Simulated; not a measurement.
# K2Tm2S4, PBE: a self-consistent calculation at fixed positions

Program: an electronic-structure code (development build), plane waves with its own PAW datasets. The cell is strained, with displaced atoms. It was generated, and needn't be a real material.

## Input

Lengths are in Å, energies in eV and positions fractional. Keys for the starting density, mixing and convergence are left out.

```yaml
crystal:
  lattice:
    - [6.014889, 3.395833, -0.095662]
    - [-2.065875, 3.501335, 0.003409]
    - [1.914262, 1.086785, 7.623844]
  atoms:
    - { symbol: K, position: [0.952917, 0.075144, 0.029274] }
    - { symbol: K, position: [0.426893, 0.56164, 0.992682] }
    - { symbol: Tm, position: [0.014908, 0.527536, 0.5062] }
    - { symbol: Tm, position: [0.54449, 0.970715, 0.467172] }
    - { symbol: S, position: [0.250535, 0.482074, 0.701451] }
    - { symbol: S, position: [0.786277, 0.000522, 0.696569] }
    - { symbol: S, position: [0.28754, 0.033476, 0.312219] }
    - { symbol: S, position: [0.712068, 0.488689, 0.319113] }
kpoints:
  mp_grid: { grid: [3, 5, 3], shift: [0.5, 0.0, 0.5] }
magnetization:
  spin_polarized: false
scf:
  occupations: { method: fermi_dirac }
  lower_state_search: "off"
hamiltonian:
  pseudopotentials: { kind: paw }
  xc: pbe
basis:
  ecutwfc: 420
```

## Result

- Free energy: -32518.2182 eV per cell, -4064.7773 eV per atom (its zero depends on the PAW datasets)
- Energy extrapolated to zero smearing: -32517.7972 eV per cell
- Valence electrons: 88
- k-points at the start of the run: 23
- Spin: not polarised

Electrons near each atom are the smooth valence density's integral over a sphere (radii in Å: K 1.40, Tm 1.40, S 1.32). The spheres may overlap, only waves up to 11 Å⁻¹ are summed, and the values aren't ionic charges.

| Atom | Electrons |
|---|---|
| K 1 | 7.84 |
| K 2 | 7.86 |
| Tm 3 | 20.81 |
| Tm 4 | 21.03 |
| S 5 | 5.31 |
| S 6 | 5.30 |
| S 7 | 5.38 |
| S 8 | 5.50 |

Long-wave Fourier components of the smooth valence density, as its integral over the cell times exp(-iG·r), in electrons:

| h k l | d, Å | Re | Im |
|---|---|---|---|
| 0 0 1 | 7.654 | -34.1 | -4.18 |
| 1 0 0 | 6.662 | -0.15 | 2.46 |
| 1 0 1 | 5.847 | 1.66 | 1.40 |
| 1 0 -1 | 4.474 | -1.92 | -10.4 |
| 0 1 0 | 4.065 | -0.32 | 4.40 |
| 0 0 2 | 3.827 | 34.3 | 5.17 |
| 1 0 2 | 3.777 | 1.21 | -10.3 |
| 0 1 1 | 3.592 | -0.43 | -11.3 |
| 0 1 -1 | 3.588 | 0.72 | -0.62 |
| 1 -1 0 | 3.499 | -22.6 | 14.4 |
| 1 1 0 | 3.441 | -21.9 | 5.79 |
| 2 0 1 | 3.400 | -20.7 | 15.5 |
| 1 -1 1 | 3.362 | 28.6 | 5.04 |
| 2 0 0 | 3.331 | 26.7 | -3.03 |

This state isn't known to be the ground state.
